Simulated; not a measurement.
# Mg2Zn2Ag4, PBEsol with spin-orbit coupling: a self-consistent calculation at fixed positions

Program: an electronic-structure code (development build), plane waves with its own PAW datasets. The cell is strained, with displaced atoms. It was generated, and needn't be a real material.

## Input

Lengths are in Å, energies in eV and positions fractional. Keys for the starting density, mixing and convergence are left out.

```yaml
crystal:
  lattice:
    - [-3.283082, -0.106542, 3.178192]
    - [3.243538, -0.055211, 3.138648]
    - [0.051331, 6.287209, -0.161754]
  atoms:
    - { symbol: Mg, position: [0.003972, 0.020929, 0.011506] }
    - { symbol: Mg, position: [0.489617, 0.505615, 0.498456] }
    - { symbol: Zn, position: [0.017659, 0.994556, 0.51662] }
    - { symbol: Zn, position: [0.531705, 0.538973, 0.008549] }
    - { symbol: Ag, position: [0.002479, 0.500895, 0.252149] }
    - { symbol: Ag, position: [0.478755, 0.990281, 0.755218] }
    - { symbol: Ag, position: [0.023085, 0.531255, 0.749688] }
    - { symbol: Ag, position: [0.513028, 0.986987, 0.239242] }
kpoints:
  mp_grid: { grid: [4, 4, 3], shift: [0.5, 0.0, 0.0] }
magnetization:
  noncollinear: true
  spin_orbit: true
scf:
  occupations: { method: fermi_dirac }
hamiltonian:
  pseudopotentials: { kind: paw_fr }
  xc: pbesol
basis:
  ecutwfc: 420
```

## Result

- Free energy: -40485.2764 eV per cell, -5060.6595 eV per atom (its zero depends on the PAW datasets)
- Energy extrapolated to zero smearing: -40485.2299 eV per cell
- Valence electrons: 120
- k-points at the start of the run: 24
- Spin: spinor wavefunctions, with every site's spin moment under 0.01 μB

Electrons near each atom are the smooth valence density's integral over a sphere (radii in Å: Mg 1.40, Zn 1.40, Ag 1.40). The spheres may overlap, only waves up to 11 Å⁻¹ are summed, and the values aren't ionic charges.

| Atom | Electrons |
|---|---|
| Mg 1 | 9.17 |
| Mg 2 | 9.14 |
| Zn 3 | 11.32 |
| Zn 4 | 11.37 |
| Ag 5 | 18.20 |
| Ag 6 | 18.22 |
| Ag 7 | 18.18 |
| Ag 8 | 18.21 |

Long-wave Fourier components of the smooth valence density, as its integral over the cell times exp(-iG·r), in electrons:

| h k l | d, Å | Re | Im |
|---|---|---|---|
| 0 0 1 | 6.280 | 1.48 | -0.16 |
| 1 0 0 | 4.563 | 0.18 | -3.21 |
| 0 1 0 | 4.510 | 0.45 | 7.38 |
| 1 0 -1 | 3.779 | -9.85 | 2.36 |
| 0 1 -1 | 3.709 | 1.12 | -0.55 |
| 0 1 1 | 3.619 | -3.66 | 2.04 |
| 1 0 1 | 3.610 | 0.53 | 4.06 |
| 1 -1 0 | 3.263 | -21.0 | 1.33 |
| 1 1 0 | 3.155 | -20.4 | -3.20 |
| 0 0 2 | 3.140 | -20.5 | -4.26 |
| 1 -1 -1 | 2.914 | -4.83 | 2.01 |
| 1 1 -1 | 2.879 | -0.19 | -5.10 |
| 1 -1 1 | 2.877 | 2.91 | 1.40 |
| 1 1 1 | 2.763 | -3.45 | -3.42 |

This state isn't known to be the ground state.
